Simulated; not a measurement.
# ZnTb, a composed functional: a self-consistent calculation at fixed positions

Program: an electronic-structure code (development build), plane waves with its own PAW datasets. The cell is a known structure type with other elements put in, at an estimated volume. It was generated, and needn't be a real material.

## Input

Lengths are in Å, energies in eV and positions fractional. Keys for the starting density, mixing and convergence are left out.

```yaml
crystal:
  lattice:
    - [3.45215, 0.0, 0.0]
    - [0.0, 3.45215, 0.0]
    - [0.0, 0.0, 3.45215]
  atoms:
    - { symbol: Zn, position: [0.0, 0.0, 0.0] }
    - { symbol: Tb, position: [0.5, 0.5, 0.5] }
kpoints:
  mp_grid: { grid: [5, 5, 5], shift: [0.0, 0.0, 0.0] }
magnetization:
  spin_polarized: false
scf:
  occupations: { method: fermi_dirac }
  lower_state_search: "off"
hamiltonian:
  pseudopotentials: { kind: paw }
  xc: { exchange: { b88: 0.63, rpw86: 0.37 }, correlation: pbe }
basis:
  ecutwfc: 420
```

## Result

- Free energy: -13317.9121 eV per cell, -6658.9560 eV per atom (its zero depends on the PAW datasets)
- Energy extrapolated to zero smearing: -13317.5673 eV per cell
- Valence electrons: 31
- k-points at the start of the run: 10
- Spin: not polarised

Electrons near each atom are the smooth valence density's integral over a sphere (radii in Å: Zn 1.40, Tb 1.40). The spheres may overlap, only waves up to 11 Å⁻¹ are summed, and the values aren't ionic charges.

| Atom | Electrons |
|---|---|
| Zn 1 | 11.37 |
| Tb 2 | 16.97 |

Long-wave Fourier components of the smooth valence density, as its integral over the cell times exp(-iG·r), in electrons:

| h k l | d, Å | Re | Im |
|---|---|---|---|
| 0 0 1 | 3.452 | -3.73 | 0.00 |
| 0 1 0 | 3.452 | -3.73 | 0.00 |
| 1 0 0 | 3.452 | -3.73 | 0.00 |
| 0 1 1 | 2.441 | 17.1 | 0.00 |
| 0 1 -1 | 2.441 | 17.1 | 0.00 |
| 1 0 1 | 2.441 | 17.1 | 0.00 |
| 1 0 -1 | 2.441 | 17.1 | 0.00 |
| 1 1 0 | 2.441 | 17.1 | 0.00 |
| 1 -1 0 | 2.441 | 17.1 | 0.00 |
| 1 1 1 | 1.993 | -1.49 | 0.00 |
| 1 1 -1 | 1.993 | -1.49 | 0.00 |
| 1 -1 1 | 1.993 | -1.49 | 0.00 |
| 1 -1 -1 | 1.993 | -1.49 | 0.00 |
| 0 0 2 | 1.726 | 11.7 | 0.00 |

This state isn't known to be the ground state.
